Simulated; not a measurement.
# GeRh3, PBE: a self-consistent calculation at fixed positions

Program: an electronic-structure code (development build), plane waves with its own PAW datasets. The cell is a known structure type with other elements put in, then strained and with its atoms displaced. It was generated, and needn't be a real material.

## Input

Lengths are in Å, energies in eV and positions fractional. Keys for the starting density, mixing and convergence are left out.

```yaml
crystal:
  lattice:
    - [3.75914, 0.072978, -0.03249]
    - [0.072978, 3.859281, -0.123491]
    - [-0.03249, -0.123491, 3.823576]
  atoms:
    - { symbol: Ge, position: [0.005036, 0.926861, 0.99354] }
    - { symbol: Rh, position: [0.0104, 0.479912, 0.495611] }
    - { symbol: Rh, position: [0.512412, 0.043707, 0.451523] }
    - { symbol: Rh, position: [0.543789, 0.544225, 0.993302] }
kpoints:
  mp_grid: { grid: [5, 5, 5], shift: [0.5, 0.5, 0.5] }
magnetization:
  spin_polarized: false
scf:
  occupations: { method: fermi_dirac }
  lower_state_search: "off"
hamiltonian:
  pseudopotentials: { kind: paw }
  xc: pbe
basis:
  ecutwfc: 420
```

## Result

- Free energy: -23503.7757 eV per cell, -5875.9439 eV per atom (its zero depends on the PAW datasets)
- Energy extrapolated to zero smearing: -23503.7064 eV per cell
- Valence electrons: 65
- k-points at the start of the run: 63
- Spin: not polarised

Electrons near each atom are the smooth valence density's integral over a sphere (radii in Å: Ge 1.40, Rh 1.40). The spheres may overlap, only waves up to 11 Å⁻¹ are summed, and the values aren't ionic charges.

| Atom | Electrons |
|---|---|
| Ge 1 | 13.44 |
| Rh 2 | 16.53 |
| Rh 3 | 16.52 |
| Rh 4 | 16.61 |

Long-wave Fourier components of the smooth valence density, as its integral over the cell times exp(-iG·r), in electrons:

| h k l | d, Å | Re | Im |
|---|---|---|---|
| 0 1 0 | 3.851 | -2.82 | 3.32 |
| 0 0 1 | 3.817 | -1.19 | -3.17 |
| 1 0 0 | 3.757 | -1.26 | 3.23 |
| 0 1 -1 | 2.802 | 0.51 | 13.5 |
| 1 1 0 | 2.741 | -2.43 | 1.41 |
| 1 0 -1 | 2.698 | -0.89 | -0.35 |
| 1 0 1 | 2.657 | -0.60 | 4.83 |
| 1 -1 0 | 2.640 | -1.29 | -4.23 |
| 0 1 1 | 2.629 | -1.50 | 7.66 |
| 1 1 -1 | 2.289 | 28.5 | -6.13 |
| 1 -1 1 | 2.206 | 29.0 | -0.64 |
| 1 1 1 | 2.169 | 28.3 | 0.13 |
| 1 -1 -1 | 2.139 | 28.4 | -6.56 |
| 0 2 0 | 1.926 | 21.0 | 0.56 |

This state isn't known to be the ground state.
